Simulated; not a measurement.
# C2Rb2Pd, PBEsol with spin-orbit coupling: a self-consistent calculation at fixed positions

Program: an electronic-structure code (development build), plane waves with its own PAW datasets. The cell matches entry 1526412 of the Crystallography Open Database, at 1.048 times its volume per atom.

## Input

Lengths are in Å, energies in eV and positions fractional. Keys for the starting density, mixing and convergence are left out.

```yaml
crystal:
  lattice:
    - [5.44183326, 0.0, 0.0]
    - [-2.72091663, 4.71276512, 0.0]
    - [0.0, 0.0, 5.37145028]
  atoms:
    - { symbol: C, position: [0.0, 0.0, 0.3809] }
    - { symbol: C, position: [0.0, 0.0, 0.6191] }
    - { symbol: Rb, position: [0.3333, 0.6667, 0.2775] }
    - { symbol: Rb, position: [0.6667, 0.3333, 0.7225] }
    - { symbol: Pd, position: [0.0, 0.0, 0.0], spin: 1, spin_axis: [0.0, 0.0, 1.0] }
kpoints:
  mp_grid: { grid: [4, 4, 4], shift: [0.0, 0.0, 0.5] }
magnetization:
  noncollinear: true
  spin_orbit: true
scf:
  occupations: { method: fermi_dirac }
hamiltonian:
  pseudopotentials: { kind: paw_fr }
  xc: pbesol
basis:
  ecutwfc: 420
```

## Result

- Free energy: -13836.5641 eV per cell, -2767.3128 eV per atom (its zero depends on the PAW datasets)
- Energy extrapolated to zero smearing: -13836.5640 eV per cell
- Valence electrons: 44
- k-points at the start of the run: 20
- Spin: spinor wavefunctions, with every site's spin moment under 0.01 μB

Electrons near each atom are the smooth valence density's integral over a sphere (radii in Å: C 1.06, Rb 1.40, Pd 1.40). The spheres may overlap, only waves up to 11 Å⁻¹ are summed, and the values aren't ionic charges.

| Atom | Electrons |
|---|---|
| C 1 | 4.18 |
| C 2 | 4.18 |
| Rb 3 | 7.46 |
| Rb 4 | 7.46 |
| Pd 5 | 17.46 |

Long-wave Fourier components of the smooth valence density, as its integral over the cell times exp(-iG·r), in electrons:

| h k l | d, Å | Re | Im |
|---|---|---|---|
| 0 0 1 | 5.372 | 8.31 | 0.00 |
| 1 -1 0 | 4.713 | 15.4 | 0.00 |
| 0 1 0 | 4.713 | 15.4 | 0.00 |
| 1 0 0 | 4.713 | 15.4 | 0.00 |
| 1 -1 1 | 3.542 | 18.5 | 0.00 |
| 1 -1 -1 | 3.542 | 1.33 | 0.00 |
| 0 1 1 | 3.542 | 18.5 | 0.00 |
| 0 1 -1 | 3.542 | 1.33 | 0.00 |
| 1 0 1 | 3.542 | 1.33 | 0.00 |
| 1 0 -1 | 3.542 | 18.5 | 0.00 |
| 1 -2 0 | 2.721 | 21.9 | 0.00 |
| 2 -1 0 | 2.721 | 21.9 | 0.00 |
| 1 1 0 | 2.721 | 21.9 | 0.00 |
| 0 0 2 | 2.686 | 4.22 | 0.00 |

This state isn't known to be the ground state.
